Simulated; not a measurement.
# Cr6Pt2Ba4Te2O2, PBE: a self-consistent calculation at fixed positions

Program: an electronic-structure code (development build), plane waves with its own PAW datasets. The cell is a stack of two films. It was generated, and needn't be a real material.

## Input

Lengths are in Å, energies in eV and positions fractional. Keys for the starting density, mixing and convergence are left out.

```yaml
crystal:
  lattice:
    - [5.010108, 0.018421, -0.0163]
    - [0.018421, 4.94136, 0.044268]
    - [-0.051999, 0.141221, 15.829662]
  atoms:
    - { symbol: Cr, position: [0.417865, 0.131542, 0.105817] }
    - { symbol: Cr, position: [0.933858, 0.367916, 0.036322] }
    - { symbol: Cr, position: [0.439044, 0.626485, 0.106875] }
    - { symbol: Cr, position: [0.932308, 0.381986, 0.179056] }
    - { symbol: Cr, position: [0.685855, 0.882866, 0.244186] }
    - { symbol: Cr, position: [0.17918, 0.888143, 0.250213] }
    - { symbol: Pt, position: [0.933987, 0.880673, 0.103374] }
    - { symbol: Pt, position: [0.4144, 0.376004, 0.247523] }
    - { symbol: Ba, position: [0.797881, 0.930302, 0.417723] }
    - { symbol: Ba, position: [0.298805, 0.414209, 0.882278] }
    - { symbol: Ba, position: [0.290216, 0.932999, 0.651201] }
    - { symbol: Ba, position: [0.797803, 0.421302, 0.651598] }
    - { symbol: Te, position: [0.303191, 0.428084, 0.44429] }
    - { symbol: Te, position: [0.804973, 0.928361, 0.855082] }
    - { symbol: O, position: [0.792867, 0.925294, 0.58809] }
    - { symbol: O, position: [0.271823, 0.425138, 0.712879] }
kpoints:
  mp_grid: { grid: [4, 4, 2], shift: [0.0, 0.0, 0.5] }
magnetization:
  spin_polarized: false
scf:
  occupations: { method: fermi_dirac }
  lower_state_search: "off"
hamiltonian:
  pseudopotentials: { kind: paw }
  xc: pbe
basis:
  ecutwfc: 420
```

## Result

- Free energy: -84208.4068 eV per cell, -5263.0254 eV per atom (its zero depends on the PAW datasets)
- Energy extrapolated to zero smearing: -84208.0889 eV per cell
- Valence electrons: 204
- k-points at the start of the run: 16
- Spin: not polarised

Electrons near each atom are the smooth valence density's integral over a sphere (radii in Å: Cr 1.40, Pt 1.40, Ba 1.40, Te 1.40, O 0.95). The spheres may overlap, only waves up to 11 Å⁻¹ are summed, and the values aren't ionic charges.

| Atom | Electrons |
|---|---|
| Cr 1 | 13.32 |
| Cr 2 | 13.22 |
| Cr 3 | 13.32 |
| Cr 4 | 13.34 |
| Cr 5 | 13.39 |
| Cr 6 | 13.28 |
| Pt 7 | 17.01 |
| Pt 8 | 16.97 |
| Ba 9 | 7.41 |
| Ba 10 | 7.37 |
| Ba 11 | 7.42 |
| Ba 12 | 7.43 |
| Te 13 | 14.09 |
| Te 14 | 14.11 |
| O 15 | 5.57 |
| O 16 | 5.59 |

Long-wave Fourier components of the smooth valence density, as its integral over the cell times exp(-iG·r), in electrons:

| h k l | d, Å | Re | Im |
|---|---|---|---|
| 0 0 1 | 15.828 | 31.9 | -55.3 |
| 0 0 2 | 7.914 | -24.2 | -43.4 |
| 0 0 3 | 5.276 | -26.1 | -4.13 |
| 1 0 0 | 5.010 | 2.74 | -2.23 |
| 0 1 0 | 4.941 | 1.72 | -2.71 |
| 1 0 -1 | 4.785 | 19.7 | 1.59 |
| 1 0 1 | 4.767 | 2.46 | 17.5 |
| 0 1 1 | 4.740 | 3.45 | -0.60 |
| 0 1 -1 | 4.692 | 2.34 | -2.05 |
| 1 0 -2 | 4.246 | 9.49 | 9.44 |
| 0 1 2 | 4.225 | -8.90 | -5.42 |
| 1 0 2 | 4.220 | 11.9 | 0.69 |
| 0 1 -2 | 4.158 | -7.58 | -7.14 |
| 0 0 4 | 3.957 | -15.4 | 5.35 |

This state isn't known to be the ground state.
